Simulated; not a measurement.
# Rb2Br6Re, PBE: a self-consistent calculation at fixed positions

Program: an electronic-structure code (development build), plane waves with its own PAW datasets. The cell is a known structure type with other elements put in, then strained and with its atoms displaced. It was generated, and needn't be a real material.

## Input

Lengths are in Å, energies in eV and positions fractional. Keys for the starting density, mixing and convergence are left out.

```yaml
crystal:
  lattice:
    - [0.087924, 5.120709, 4.876249]
    - [5.102564, 0.006208, 4.957965]
    - [5.098027, 5.197887, 0.010746]
  atoms:
    - { symbol: Rb, position: [0.252987, 0.233923, 0.251411] }
    - { symbol: Rb, position: [0.765498, 0.755034, 0.739561] }
    - { symbol: Br, position: [0.758995, 0.241388, 0.242539] }
    - { symbol: Br, position: [0.2593, 0.735144, 0.243082] }
    - { symbol: Br, position: [0.254412, 0.753583, 0.754957] }
    - { symbol: Br, position: [0.772139, 0.22229, 0.75932] }
    - { symbol: Br, position: [0.234167, 0.226699, 0.774609] }
    - { symbol: Br, position: [0.766248, 0.756065, 0.231624] }
    - { symbol: Re, position: [0.016373, 0.996544, 0.008741] }
kpoints:
  mp_grid: { grid: [3, 3, 3], shift: [0.0, 0.0, 0.5] }
magnetization:
  spin_polarized: false
scf:
  occupations: { method: fermi_dirac }
  lower_state_search: "off"
hamiltonian:
  pseudopotentials: { kind: paw }
  xc: pbe
basis:
  ecutwfc: 420
```

## Result

- Free energy: -34109.1515 eV per cell, -3789.9057 eV per atom (its zero depends on the PAW datasets)
- Energy extrapolated to zero smearing: -34109.0080 eV per cell
- Valence electrons: 75
- k-points at the start of the run: 14
- Spin: not polarised

Electrons near each atom are the smooth valence density's integral over a sphere (radii in Å: Rb 1.40, Br 1.40, Re 1.40). The spheres may overlap, only waves up to 11 Å⁻¹ are summed, and the values aren't ionic charges.

| Atom | Electrons |
|---|---|
| Rb 1 | 7.46 |
| Rb 2 | 7.46 |
| Br 3 | 6.19 |
| Br 4 | 6.17 |
| Br 5 | 6.16 |
| Br 6 | 6.15 |
| Br 7 | 6.39 |
| Br 8 | 6.20 |
| Re 9 | 13.92 |

Long-wave Fourier components of the smooth valence density, as its integral over the cell times exp(-iG·r), in electrons:

| h k l | d, Å | Re | Im |
|---|---|---|---|
| 1 1 1 | 5.857 | 13.4 | -1.55 |
| 0 1 0 | 5.851 | 15.3 | 0.49 |
| 0 0 1 | 5.839 | 14.5 | -0.72 |
| 1 0 0 | 5.723 | 14.6 | -1.29 |
| 1 0 1 | 5.155 | 9.00 | -0.97 |
| 0 1 1 | 5.055 | 8.93 | 0.18 |
| 1 1 0 | 4.911 | 9.20 | -1.09 |
| 1 1 2 | 3.640 | 12.0 | -1.49 |
| 0 1 -1 | 3.582 | 12.3 | -0.75 |
| 1 -1 0 | 3.580 | 12.2 | -0.37 |
| 1 2 1 | 3.556 | 12.0 | -0.16 |
| 2 1 1 | 3.530 | 11.8 | -2.95 |
| 1 0 -1 | 3.490 | 12.0 | -1.73 |
| 1 0 2 | 3.110 | 9.16 | -1.75 |

This state isn't known to be the ground state.
